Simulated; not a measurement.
# P2Cl2Ba4, r2SCAN: a self-consistent calculation at fixed positions

Program: an electronic-structure code (development build), plane waves with its own PAW datasets. The cell is strained, with displaced atoms. It was generated, and needn't be a real material.

## Input

Lengths are in Å, energies in eV and positions fractional. Keys for the starting density, mixing and convergence are left out.

```yaml
crystal:
  lattice:
    - [7.022412, 4.063312, 0.045168]
    - [-2.351055, 4.081066, -0.004703]
    - [2.381565, 1.36909, 7.602374]
  atoms:
    - { symbol: P, position: [0.987457, 0.46425, 0.497314] }
    - { symbol: P, position: [0.502994, 0.020243, 0.506465] }
    - { symbol: Cl, position: [0.985752, 0.97207, 0.986575] }
    - { symbol: Cl, position: [0.504712, 0.520252, 0.977501] }
    - { symbol: Ba, position: [0.26516, 0.48966, 0.724926] }
    - { symbol: Ba, position: [0.742936, 0.984072, 0.737519] }
    - { symbol: Ba, position: [0.25238, 0.986981, 0.261816] }
    - { symbol: Ba, position: [0.7537, 0.508855, 0.25305] }
kpoints:
  mp_grid: { grid: [3, 4, 3], shift: [0.5, 0.0, 0.0] }
magnetization:
  spin_polarized: false
scf:
  occupations: { method: fermi_dirac, width: 0.0679 }
  lower_state_search: "off"
hamiltonian:
  pseudopotentials: { kind: paw }
  xc: r2scan
basis:
  ecutwfc: 500
```

## Result

- Free energy: -27558.5465 eV per cell, -3444.8183 eV per atom (its zero depends on the PAW datasets)
- Energy extrapolated to zero smearing: -27558.5465 eV per cell
- Valence electrons: 64
- k-points at the start of the run: 19
- Spin: not polarised

Electrons near each atom are the smooth valence density's integral over a sphere (radii in Å: P 1.39, Cl 1.28, Ba 1.40). The spheres may overlap, only waves up to 11 Å⁻¹ are summed, and the values aren't ionic charges.

| Atom | Electrons |
|---|---|
| P 1 | 4.37 |
| P 2 | 4.42 |
| Cl 3 | 6.23 |
| Cl 4 | 6.24 |
| Ba 5 | 7.35 |
| Ba 6 | 7.36 |
| Ba 7 | 7.33 |
| Ba 8 | 7.34 |

Long-wave Fourier components of the smooth valence density, as its integral over the cell times exp(-iG·r), in electrons:

| h k l | d, Å | Re | Im |
|---|---|---|---|
| 1 0 0 | 7.615 | -1.06 | 1.26 |
| 0 0 1 | 7.587 | 0.49 | 1.47 |
| 1 0 1 | 6.641 | 0.03 | -0.41 |
| 0 1 0 | 4.710 | 0.01 | 1.43 |
| 1 0 -1 | 4.634 | 0.27 | 2.52 |
| 1 1 0 | 4.010 | 2.83 | 0.04 |
| 0 1 -1 | 4.005 | -0.31 | 2.57 |
| 2 0 1 | 4.001 | 4.98 | 1.39 |
| 1 -1 0 | 4.001 | 4.34 | 0.15 |
| 0 1 1 | 3.998 | 0.42 | 2.54 |
| 1 0 2 | 3.989 | 0.40 | 0.61 |
| 1 1 1 | 3.842 | -4.82 | 0.72 |
| 1 -1 1 | 3.841 | -4.61 | 1.62 |
| 2 0 0 | 3.808 | -4.48 | 1.78 |

This state isn't known to be the ground state.
